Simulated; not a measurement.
# MnSe, HSE06: a self-consistent calculation at fixed positions

Program: an electronic-structure code (development build), plane waves with its own PAW datasets. The cell is strained, with displaced atoms. It was generated, and needn't be a real material.

## Input

Lengths are in Å, energies in eV and positions fractional. Keys for the starting density, mixing and convergence are left out.

```yaml
crystal:
  lattice:
    - [-0.020582, 2.732712, 2.70158]
    - [2.757487, -0.047379, 2.728377]
    - [2.719856, 2.721878, -0.009747]
  atoms:
    - { symbol: Mn, position: [0.02201, 0.003567, 0.968326], spin: 4.5 }
    - { symbol: Se, position: [0.498709, 0.517211, 0.479722] }
kpoints:
  mp_grid: { grid: [6, 6, 6], shift: [0, 0, 0] }
magnetization:
  spin_polarized: true
scf:
  occupations: { method: gaussian, width: 0.2495 }
hamiltonian:
  pseudopotentials: { kind: paw }
  xc: hse06
basis:
  ecutwfc: 420
```

## Result

- Free energy: -9370.5152 eV per cell, -4685.2576 eV per atom (its zero depends on the PAW datasets)
- Energy extrapolated to zero smearing: -9370.5152 eV per cell
- Valence electrons: 31
- k-points at the start of the run: 112
- Spin: collinear
- Total spin moment of the cell: about 5.0 μB

Electrons near each atom are the smooth valence density's integral over a sphere (radii in Å: Mn 1.40, Se 1.40). The spheres may overlap, only waves up to 11 Å⁻¹ are summed, and the values aren't ionic charges. The spin moments are the program's own, from other spheres that don't overlap.

| Atom | Electrons | Spin moment, μB |
|---|---|---|
| Mn 1 | 13.78 | 4.56 |
| Se 2 | 15.19 | 0.11 |

Long-wave Fourier components of the smooth valence density, as its integral over the cell times exp(-iG·r), in electrons:

| h k l | d, Å | Re | Im |
|---|---|---|---|
| 0 1 0 | 3.207 | -0.68 | 1.00 |
| 1 0 0 | 3.165 | -0.82 | -1.57 |
| 0 0 1 | 3.149 | -0.83 | 0.66 |
| 1 1 1 | 3.134 | -0.71 | 0.10 |
| 1 0 1 | 2.750 | 19.9 | 1.98 |
| 0 1 1 | 2.748 | 19.9 | 1.92 |
| 1 1 0 | 2.720 | 19.7 | -2.57 |
| 1 -1 0 | 1.965 | 15.0 | 0.02 |
| 0 1 -1 | 1.947 | 14.5 | -3.38 |
| 1 2 1 | 1.939 | 14.8 | -0.49 |
| 1 0 -1 | 1.927 | 14.3 | -3.31 |
| 1 1 2 | 1.924 | 14.5 | 2.87 |
| 2 1 1 | 1.921 | 14.7 | -0.47 |
| 1 -1 1 | 1.673 | 0.04 | -1.02 |

This state isn't known to be the ground state.
